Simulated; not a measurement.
# Cu2Al2S8Au2Fe2, PBE: a self-consistent calculation at fixed positions

Program: an electronic-structure code (development build), plane waves with its own PAW datasets. The cell is a stack of two films. It was generated, and needn't be a real material.

## Input

Lengths are in Å, energies in eV and positions fractional. Keys for the starting density, mixing and convergence are left out.

```yaml
crystal:
  lattice:
    - [6.488978, 0.028101, -0.000942]
    - [2.35578, 5.004308, 0.009845]
    - [-0.001478, 0.020817, 10.174824]
  atoms:
    - { symbol: Cu, position: [0.883764, 0.588787, 0.035353] }
    - { symbol: Cu, position: [0.492255, 0.266554, 0.149152] }
    - { symbol: Al, position: [0.1122, 0.97359, 0.27242] }
    - { symbol: Al, position: [0.699287, 0.691204, 0.358913] }
    - { symbol: S, position: [0.793883, 0.894309, 0.22264] }
    - { symbol: S, position: [0.192867, 0.15021, 0.095216] }
    - { symbol: S, position: [0.014178, 0.276278, 0.428082] }
    - { symbol: S, position: [0.391773, 0.604155, 0.322868] }
    - { symbol: Au, position: [0.937426, 0.663132, 0.684589] }
    - { symbol: Au, position: [0.518996, 0.393089, 0.814727] }
    - { symbol: S, position: [0.828005, 0.009785, 0.885489] }
    - { symbol: S, position: [0.251671, 0.260826, 0.746042] }
    - { symbol: S, position: [0.573901, 0.604376, 0.588042] }
    - { symbol: S, position: [0.006376, 0.947372, 0.498596] }
    - { symbol: Fe, position: [0.162409, 0.066913, 0.921006] }
    - { symbol: Fe, position: [0.31547, 0.988671, 0.560746] }
kpoints:
  mp_grid: { grid: [3, 4, 2], shift: [0.0, 0.0, 0.0] }
magnetization:
  spin_polarized: false
scf:
  occupations: { method: fermi_dirac }
  lower_state_search: "off"
hamiltonian:
  pseudopotentials: { kind: paw }
  xc: pbe
basis:
  ecutwfc: 420
```

## Result

- Free energy: -56798.8110 eV per cell, -3549.9257 eV per atom (its zero depends on the PAW datasets)
- Energy extrapolated to zero smearing: -56798.5943 eV per cell
- Valence electrons: 162
- k-points at the start of the run: 14
- Spin: not polarised

Electrons near each atom are the smooth valence density's integral over a sphere (radii in Å: Cu 1.40, Al 1.40, S 1.32, Au 1.40, Fe 1.40). The spheres may overlap, only waves up to 11 Å⁻¹ are summed, and the values aren't ionic charges.

| Atom | Electrons |
|---|---|
| Cu 1 | 18.15 |
| Cu 2 | 18.40 |
| Al 3 | 2.85 |
| Al 4 | 2.46 |
| S 5 | 5.62 |
| S 6 | 5.97 |
| S 7 | 5.77 |
| S 8 | 5.50 |
| Au 9 | 17.78 |
| Au 10 | 17.91 |
| S 11 | 5.31 |
| S 12 | 5.57 |
| S 13 | 5.39 |
| S 14 | 5.70 |
| Fe 15 | 16.10 |
| Fe 16 | 16.00 |

Long-wave Fourier components of the smooth valence density, as its integral over the cell times exp(-iG·r), in electrons:

| h k l | d, Å | Re | Im |
|---|---|---|---|
| 0 0 1 | 10.175 | 18.0 | 19.0 |
| 1 0 0 | 5.859 | 3.70 | -7.88 |
| 0 0 2 | 5.087 | 4.59 | -18.1 |
| 1 0 -1 | 5.082 | -3.27 | 1.13 |
| 1 0 1 | 5.073 | 6.78 | 18.9 |
| 1 1 0 | 5.010 | -14.5 | 0.46 |
| 0 1 0 | 4.994 | -2.40 | -10.2 |
| 1 1 1 | 4.499 | 0.52 | 13.3 |
| 0 1 1 | 4.490 | -18.2 | -24.3 |
| 1 1 -1 | 4.490 | -12.8 | 13.2 |
| 0 1 -1 | 4.476 | -4.19 | -15.9 |
| 1 0 -2 | 3.845 | 16.3 | -11.1 |
| 1 0 2 | 3.837 | 26.4 | -4.42 |
| 1 1 2 | 3.574 | 0.68 | -7.64 |

This state isn't known to be the ground state.
